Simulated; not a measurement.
# Y2O6Fe2, r2SCAN +U: a self-consistent calculation at fixed positions

Program: an electronic-structure code (development build), plane waves with its own PAW datasets. The cell is a known structure type with other elements put in, then strained and with its atoms displaced. It was generated, and needn't be a real material. It carries a charge of -2 e.

## Input

Lengths are in Å, energies in eV and positions fractional. Keys for the starting density, mixing and convergence are left out.

```yaml
crystal:
  lattice:
    - [2.633793, 1.509399, 4.227193]
    - [-2.904242, 1.647093, 4.345872]
    - [-0.015978, -3.207764, 4.304927]
  atoms:
    - { symbol: "Y", position: [0.766736, 0.74396, 0.745492] }
    - { symbol: "Y", position: [0.279956, 0.235483, 0.245445] }
    - { symbol: O, position: [0.815794, 0.688598, 0.249824] }
    - { symbol: O, position: [0.223901, 0.83407, 0.683719] }
    - { symbol: O, position: [0.673924, 0.269836, 0.797878] }
    - { symbol: O, position: [0.181377, 0.31362, 0.758742] }
    - { symbol: O, position: [0.765309, 0.20641, 0.291139] }
    - { symbol: O, position: [0.32468, 0.726833, 0.188137] }
    - { symbol: Fe, position: [0.005744, 0.985053, 0.9974], spin: 4.0 }
    - { symbol: Fe, position: [0.494208, 0.494916, 0.500829], spin: -4.0 }
kpoints:
  mp_grid: { grid: [4, 4, 4], shift: [0.5, 0.0, 0.0] }
magnetization:
  spin_polarized: true
scf:
  occupations: { method: gaussian, width: 0.0868 }
hamiltonian:
  pseudopotentials: { kind: paw }
  xc: r2scan
  hubbard:
    projectors: all-electron-ortho-atomic
    sites: [{ species: Fe, l: d, u: 3.09, j: 0.44 }]
total_charge: -2
basis:
  ecutwfc: 500
```

## Result

- Free energy: -20083.8550 eV per cell, -2008.3855 eV per atom (its zero depends on the PAW datasets)
- Energy extrapolated to zero smearing: -20083.8550 eV per cell
- Valence electrons: 92
- k-points at the start of the run: 32
- Spin: collinear
- Total spin moment of the cell: about 0.0 μB

Electrons near each atom are the smooth valence density's integral over a sphere (radii in Å: Y 1.40, O 0.95, Fe 1.40). The spheres may overlap, only waves up to 11 Å⁻¹ are summed, and the values aren't ionic charges. The spin moments are the program's own, from other spheres that don't overlap.

| Atom | Electrons | Spin moment, μB |
|---|---|---|
| Y 1 | 8.82 | 0.00 |
| Y 2 | 8.84 | 0.01 |
| O 3 | 5.81 | 0.00 |
| O 4 | 5.84 | 0.00 |
| O 5 | 5.83 | 0.01 |
| O 6 | 5.82 | 0.00 |
| O 7 | 5.80 | 0.00 |
| O 8 | 5.82 | 0.00 |
| Fe 9 | 16.84 | -0.01 |
| Fe 10 | 16.99 | -0.01 |

Long-wave Fourier components of the smooth valence density, as the integral over the cell of the density times exp(-iG·r), in electrons:

| h k l | d, Å | Re | Im |
|---|---|---|---|
| 0 1 0 | 4.627 | -1.10 | 0.31 |
| 0 0 1 | 4.496 | 0.39 | 0.14 |
| 1 0 0 | 4.345 | 0.31 | -0.81 |
| 1 1 1 | 4.290 | -0.43 | 0.15 |
| 0 1 1 | 3.866 | 20.7 | 1.18 |
| 1 0 1 | 3.833 | 21.0 | 2.10 |
| 1 1 0 | 3.821 | 21.8 | 1.91 |
| 0 1 -1 | 2.823 | 21.3 | 0.43 |
| 1 -1 0 | 2.764 | 22.4 | -4.42 |
| 1 2 1 | 2.731 | 23.4 | 4.95 |
| 1 0 -1 | 2.704 | 20.3 | -1.84 |
| 1 1 2 | 2.681 | 23.3 | -0.42 |
| 2 1 1 | 2.602 | 22.7 | -0.48 |
| 1 -1 1 | 2.389 | 1.68 | 0.47 |

This state isn't known to be the ground state.
